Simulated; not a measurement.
# Pb2Pt4La3, PBE: a self-consistent calculation at fixed positions

Program: an electronic-structure code (development build), plane waves with its own PAW datasets. The cell is a crystal's, with a point defect. It was generated, and needn't be a real material.

## Input

Lengths are in Å, energies in eV and positions fractional. Keys for the starting density, mixing and convergence are left out.

```yaml
crystal:
  lattice:
    - [8.120793, -0.00086, 0.000936]
    - [-0.00086, 8.118487, -0.000175]
    - [0.000456, -8.5e-05, 3.954918]
  atoms:
    - { symbol: Pb, position: [0.986443, 0.028902, 0.947568] }
    - { symbol: Pb, position: [0.474887, 0.478037, 0.981186] }
    - { symbol: Pt, position: [0.373601, 0.885635, 0.99341] }
    - { symbol: Pt, position: [0.115899, 0.38551, 0.99284] }
    - { symbol: Pt, position: [0.626232, 0.106385, 0.990168] }
    - { symbol: Pt, position: [0.883011, 0.621636, 0.951789] }
    - { symbol: La, position: [0.168453, 0.692992, 0.511684] }
    - { symbol: La, position: [0.827865, 0.316202, 0.529815] }
    - { symbol: La, position: [0.641583, 0.83701, 0.521079] }
kpoints:
  mp_grid: { grid: [3, 3, 5], shift: [0.5, 0.5, 0.0] }
magnetization:
  spin_polarized: false
scf:
  occupations: { method: fermi_dirac, width: 0.0839 }
  lower_state_search: "off"
hamiltonian:
  pseudopotentials: { kind: paw }
  xc: pbe
basis:
  ecutwfc: 420
```

## Result

- Free energy: -92661.0398 eV per cell, -10295.6711 eV per atom (its zero depends on the PAW datasets)
- Energy extrapolated to zero smearing: -92660.9607 eV per cell
- Valence electrons: 133
- k-points at the start of the run: 23
- Spin: not polarised

Electrons near each atom are the smooth valence density's integral over a sphere (radii in Å: Pb 1.40, Pt 1.40, La 1.40). The spheres may overlap, only waves up to 11 Å⁻¹ are summed, and the values aren't ionic charges.

| Atom | Electrons |
|---|---|
| Pb 1 | 12.01 |
| Pb 2 | 11.94 |
| Pt 3 | 16.95 |
| Pt 4 | 16.88 |
| Pt 5 | 16.97 |
| Pt 6 | 16.94 |
| La 7 | 8.22 |
| La 8 | 8.25 |
| La 9 | 8.26 |

Long-wave Fourier components of the smooth valence density, as its integral over the cell times exp(-iG·r), in electrons:

| h k l | d, Å | Re | Im |
|---|---|---|---|
| 1 0 0 | 8.121 | 4.66 | 6.49 |
| 0 1 0 | 8.118 | -1.21 | 5.32 |
| 1 -1 0 | 5.742 | -24.7 | 10.9 |
| 1 1 0 | 5.741 | -9.29 | 1.52 |
| 2 0 0 | 4.060 | 13.3 | -1.31 |
| 0 2 0 | 4.059 | 14.1 | 5.14 |
| 0 0 1 | 3.955 | 53.9 | 12.6 |
| 2 -1 0 | 3.632 | 19.3 | -0.57 |
| 2 1 0 | 3.631 | -20.4 | -7.73 |
| 1 -2 0 | 3.631 | -28.9 | 6.58 |
| 1 2 0 | 3.631 | 21.3 | -10.5 |
| 1 0 1 | 3.556 | -4.78 | -0.49 |
| 0 1 -1 | 3.555 | 3.36 | -6.00 |
| 0 1 1 | 3.555 | 0.34 | -7.08 |

This state isn't known to be the ground state.
